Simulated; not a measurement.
# FeNb2S4, a composed functional: a self-consistent calculation at fixed positions

Program: an electronic-structure code (development build), plane waves with its own PAW datasets. The cell is a known structure type with other elements put in, then strained and with its atoms displaced. It was generated, and needn't be a real material.

## Input

Lengths are in Å, energies in eV and positions fractional. Keys for the starting density, mixing and convergence are left out.

```yaml
crystal:
  lattice:
    - [-0.095821, 3.50159, 0.009599]
    - [5.614813, -0.165965, -0.140367]
    - [-2.704617, 1.816802, -5.870055]
  atoms:
    - { symbol: Fe, position: [0.015633, 0.032705, 0.049296] }
    - { symbol: Nb, position: [0.233942, 0.760906, 0.495154] }
    - { symbol: Nb, position: [0.779381, 0.237152, 0.476546] }
    - { symbol: S, position: [0.414588, 0.980739, 0.243294] }
    - { symbol: S, position: [0.626876, 0.061911, 0.722013] }
    - { symbol: S, position: [0.871561, 0.498018, 0.253234] }
    - { symbol: S, position: [0.094213, 0.503889, 0.742278] }
kpoints:
  mp_grid: { grid: [5, 4, 3], shift: [0.5, 0.5, 0.0] }
magnetization:
  spin_polarized: false
scf:
  occupations: { method: fermi_dirac }
  lower_state_search: "off"
hamiltonian:
  pseudopotentials: { kind: paw }
  xc: { exchange: r2scan, correlation: pbe }
basis:
  ecutwfc: 500
```

## Result

- Free energy: -17239.4637 eV per cell, -2462.7805 eV per atom (its zero depends on the PAW datasets)
- Energy extrapolated to zero smearing: -17239.4065 eV per cell
- Valence electrons: 66
- k-points at the start of the run: 30
- Spin: not polarised

Electrons near each atom are the smooth valence density's integral over a sphere (radii in Å: Fe 1.40, Nb 1.40, S 1.32). The spheres may overlap, only waves up to 11 Å⁻¹ are summed, and the values aren't ionic charges.

| Atom | Electrons |
|---|---|
| Fe 1 | 15.75 |
| Nb 2 | 11.56 |
| Nb 3 | 11.94 |
| S 4 | 5.93 |
| S 5 | 5.80 |
| S 6 | 5.66 |
| S 7 | 5.52 |

Long-wave Fourier components of the smooth valence density, as its integral over the cell times exp(-iG·r), in electrons:

| h k l | d, Å | Re | Im |
|---|---|---|---|
| 0 0 1 | 5.939 | -8.48 | -6.40 |
| 0 1 0 | 5.168 | 14.8 | -4.00 |
| 0 1 -1 | 4.972 | 11.2 | 2.17 |
| 1 0 0 | 3.358 | 14.1 | -0.06 |
| 1 0 1 | 3.352 | 10.1 | -4.41 |
| 0 1 1 | 3.313 | 9.61 | -6.21 |
| 0 1 -2 | 3.160 | 10.9 | 6.54 |
| 1 -1 1 | 3.045 | 19.9 | -2.41 |
| 0 0 2 | 2.970 | 12.0 | -5.61 |
| 1 1 0 | 2.894 | 17.1 | -3.39 |
| 0 2 -1 | 2.801 | 20.7 | -1.10 |
| 1 -1 0 | 2.744 | -8.66 | 1.44 |
| 1 -1 2 | 2.677 | 5.10 | -5.42 |
| 1 0 -1 | 2.626 | 7.91 | 1.66 |

This state isn't known to be the ground state.
